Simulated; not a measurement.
# Cr8, r2SCAN: a self-consistent calculation at fixed positions

Program: an electronic-structure code (development build), plane waves with its own PAW datasets. The cell is disordered. It was generated, and needn't be a real material.

## Input

Lengths are in Å, energies in eV and positions fractional. Keys for the starting density, mixing and convergence are left out.

```yaml
crystal:
  lattice:
    - [5.179698, -0.792935, 0.102411]
    - [0.025831, 4.883747, 0.155135]
    - [0.82749, 0.414596, 4.311693]
  atoms:
    - { symbol: Cr, position: [0.726545, 0.238298, 0.347692] }
    - { symbol: Cr, position: [0.538911, 0.808839, 0.21208] }
    - { symbol: Cr, position: [0.930469, 0.070432, 0.772865] }
    - { symbol: Cr, position: [0.809823, 0.566642, 0.87004] }
    - { symbol: Cr, position: [0.404578, 0.223624, 0.818142] }
    - { symbol: Cr, position: [0.279838, 0.679202, 0.83961] }
    - { symbol: Cr, position: [0.133336, 0.490013, 0.410539] }
    - { symbol: Cr, position: [0.074938, 0.963737, 0.254983] }
kpoints:
  mp_grid: { grid: [4, 4, 4], shift: [0.5, 0.5, 0.5] }
magnetization:
  spin_polarized: false
scf:
  occupations: { method: methfessel_paxton, width: 0.2324 }
  lower_state_search: "off"
hamiltonian:
  pseudopotentials: { kind: paw }
  xc: r2scan
basis:
  ecutwfc: 500
```

## Result

- Free energy: -27052.5465 eV per cell, -3381.5683 eV per atom (its zero depends on the PAW datasets)
- Energy extrapolated to zero smearing: -27052.5455 eV per cell
- Valence electrons: 112
- k-points at the start of the run: 32
- Spin: not polarised

Electrons near each atom are the smooth valence density's integral over a sphere (radii in Å: Cr 1.40). The spheres may overlap, only waves up to 11 Å⁻¹ are summed, and the values aren't ionic charges.

| Atom | Electrons |
|---|---|
| Cr 1 | 13.76 |
| Cr 2 | 13.67 |
| Cr 3 | 13.86 |
| Cr 4 | 13.71 |
| Cr 5 | 13.61 |
| Cr 6 | 13.73 |
| Cr 7 | 13.90 |
| Cr 8 | 13.79 |

Long-wave Fourier components of the smooth valence density, as its integral over the cell times exp(-iG·r), in electrons:

| h k l | d, Å | Re | Im |
|---|---|---|---|
| 1 0 0 | 5.067 | 8.49 | -1.91 |
| 0 1 0 | 4.774 | 1.61 | -0.08 |
| 0 0 1 | 4.275 | 6.36 | 1.73 |
| 1 -1 0 | 3.822 | -7.40 | 5.57 |
| 1 0 1 | 3.675 | -3.82 | 1.48 |
| 0 1 1 | 3.469 | 7.67 | 3.00 |
| 1 1 0 | 3.207 | 12.0 | 1.31 |
| 1 0 -1 | 2.971 | -11.6 | -0.03 |
| 0 1 -1 | 2.960 | -3.20 | 18.4 |
| 1 1 1 | 2.926 | -10.0 | -10.4 |
| 1 -1 1 | 2.898 | 17.3 | -1.22 |
| 1 -1 -1 | 2.803 | -0.48 | -16.8 |
| 2 0 0 | 2.533 | -2.05 | 1.52 |
| 2 -1 0 | 2.419 | 13.6 | -0.53 |

This state isn't known to be the ground state.
